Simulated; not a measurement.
# Rb2Ge2Cd2Se6, a composed functional: a self-consistent calculation at fixed positions

Program: an electronic-structure code (development build), plane waves with its own PAW datasets. The cell is a known structure type with other elements put in, then strained and with its atoms displaced. It was generated, and needn't be a real material.

## Input

Lengths are in Å, energies in eV and positions fractional. Keys for the starting density, mixing and convergence are left out.

```yaml
crystal:
  lattice:
    - [4.181839, 0.004708, 0.007873]
    - [2.082134, -7.756819, -0.045243]
    - [-0.02055, -0.068792, -10.829618]
  atoms:
    - { symbol: Rb, position: [0.679278, 0.53069, 0.762517] }
    - { symbol: Rb, position: [0.247076, 0.508006, 0.251286] }
    - { symbol: Ge, position: [0.031209, 0.008575, 0.002661] }
    - { symbol: Ge, position: [0.918952, 0.024001, 0.517267] }
    - { symbol: Cd, position: [0.475535, 0.084082, 0.737803] }
    - { symbol: Cd, position: [0.550812, 0.883643, 0.25414] }
    - { symbol: Se, position: [0.349607, 0.269773, 0.002189] }
    - { symbol: Se, position: [0.619168, 0.779155, 0.456215] }
    - { symbol: Se, position: [0.642857, 0.765451, 0.0575] }
    - { symbol: Se, position: [0.314431, 0.248229, 0.569874] }
    - { symbol: Se, position: [0.057479, 0.880766, 0.722248] }
    - { symbol: Se, position: [0.902637, 0.12616, 0.240435] }
kpoints:
  mp_grid: { grid: [5, 3, 2], shift: [0.0, 0.5, 0.0] }
magnetization:
  spin_polarized: false
scf:
  occupations: { method: fermi_dirac, width: 0.0192 }
  lower_state_search: "off"
hamiltonian:
  pseudopotentials: { kind: paw }
  xc:
    exchange: { pbe: { weight: 1.0, kappa: 1.037, mu: 0.2538 } }
    correlation: { pbe: { weight: 1.0, beta: 0.0359 } }
basis:
  ecutwfc: 420
```

## Result

- Free energy: -64859.6059 eV per cell, -5404.9672 eV per atom (its zero depends on the PAW datasets)
- Energy extrapolated to zero smearing: -64859.6010 eV per cell
- Valence electrons: 182
- k-points at the start of the run: 16
- Spin: not polarised

Electrons near each atom are the smooth valence density's integral over a sphere (radii in Å: Rb 1.40, Ge 1.40, Cd 1.40, Se 1.40). The spheres may overlap, only waves up to 11 Å⁻¹ are summed, and the values aren't ionic charges.

| Atom | Electrons |
|---|---|
| Rb 1 | 7.46 |
| Rb 2 | 7.47 |
| Ge 3 | 12.45 |
| Ge 4 | 12.63 |
| Cd 5 | 18.99 |
| Cd 6 | 19.04 |
| Se 7 | 14.83 |
| Se 8 | 15.14 |
| Se 9 | 15.09 |
| Se 10 | 15.20 |
| Se 11 | 15.12 |
| Se 12 | 14.91 |

Long-wave Fourier components of the smooth valence density, as its integral over the cell times exp(-iG·r), in electrons:

| h k l | d, Å | Re | Im |
|---|---|---|---|
| 0 0 1 | 10.829 | -1.99 | -2.43 |
| 0 1 0 | 7.759 | 64.4 | 1.60 |
| 0 1 1 | 6.345 | 8.85 | 0.31 |
| 0 1 -1 | 6.269 | -21.4 | -4.71 |
| 0 0 2 | 5.415 | -5.37 | -23.2 |
| 0 1 2 | 4.467 | -18.0 | -15.5 |
| 0 1 -2 | 4.414 | 0.21 | 3.24 |
| 1 0 0 | 4.040 | -19.9 | 4.63 |
| 1 1 0 | 4.035 | -24.3 | 2.35 |
| 0 2 0 | 3.879 | -7.34 | 4.65 |
| 1 0 -1 | 3.794 | -18.5 | -6.82 |
| 1 1 -1 | 3.782 | 16.7 | -5.82 |
| 1 1 1 | 3.781 | -13.0 | -0.42 |
| 1 0 1 | 3.777 | 18.1 | -1.92 |

This state isn't known to be the ground state.
